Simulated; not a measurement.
# Se2CrRb, a composed functional: a self-consistent calculation at fixed positions

Program: an electronic-structure code (development build), plane waves with its own PAW datasets. The cell is a known structure type with other elements put in, then strained and with its atoms displaced. It was generated, and needn't be a real material.

## Input

Lengths are in Å, energies in eV and positions fractional. Keys for the starting density, mixing and convergence are left out.

```yaml
crystal:
  lattice:
    - [-0.052715, 3.907212, -0.091565]
    - [3.289444, -1.999262, 0.086678]
    - [-1.204315, 2.146869, -7.557218]
  atoms:
    - { symbol: Se, position: [0.808364, 0.765447, 0.171451] }
    - { symbol: Se, position: [0.179351, 0.303553, 0.822376] }
    - { symbol: Cr, position: [0.553375, 0.006421, 0.999382], spin: 3.0 }
    - { symbol: Rb, position: [0.959222, 0.476251, 0.490755] }
kpoints:
  mp_grid: { grid: [3, 3, 1], shift: [0, 0, 0] }
magnetization:
  spin_polarized: true
scf:
  occupations: { method: methfessel_paxton, width: 0.0228 }
hamiltonian:
  pseudopotentials: { kind: paw }
  xc:
    exchange: pbe
    correlation: pbe
    exx: { coeff: 0.2, omega: 0.165 }
basis:
  ecutwfc: 420
```

## Result

The hybrid ran on the mesh above. Its free energy and density were then corrected to a 6×6×3 mesh, by adding the change that a PBE run showed between the two meshes.

- Free energy: -17590.0068 eV per cell, -4397.5017 eV per atom (its zero depends on the PAW datasets)
- Valence electrons: 55
- k-points at the start of the run: 5
- Spin: collinear
- Total spin moment of the cell: about 3.0 μB

Electrons near each atom are the smooth valence density's integral over a sphere (radii in Å: Se 1.40, Cr 1.40, Rb 1.40). The spheres may overlap, only waves up to 11 Å⁻¹ are summed, and the values aren't ionic charges. The spin moments are the program's own, from other spheres that don't overlap.

| Atom | Electrons | Spin moment, μB |
|---|---|---|
| Se 1 | 15.18 | -0.12 |
| Se 2 | 15.24 | -0.09 |
| Cr 3 | 13.29 | 2.83 |
| Rb 4 | 7.50 | -0.01 |

Long-wave Fourier components of the smooth valence density, as its integral over the cell times exp(-iG·r), in electrons:

| h k l | d, Å | Re | Im |
|---|---|---|---|
| 0 0 1 | 7.490 | 19.0 | -0.12 |
| 0 0 2 | 3.745 | 1.18 | 0.14 |
| 1 -1 1 | 3.378 | -5.97 | 3.33 |
| 1 0 0 | 3.262 | 4.29 | 4.75 |
| 0 1 0 | 3.217 | 2.57 | -0.49 |
| 1 0 1 | 3.200 | 9.26 | 3.12 |
| 1 -1 0 | 3.198 | 5.32 | 7.35 |
| 0 1 -1 | 3.152 | -6.58 | 4.93 |
| 1 -1 2 | 2.972 | -31.9 | -3.99 |
| 1 0 -1 | 2.818 | -25.6 | 1.95 |
| 0 1 1 | 2.792 | 29.5 | -2.94 |
| 1 0 2 | 2.701 | 5.53 | 4.96 |
| 0 1 -2 | 2.670 | -9.23 | 3.23 |
| 1 -1 -1 | 2.640 | 11.6 | 6.67 |

This state isn't known to be the ground state.
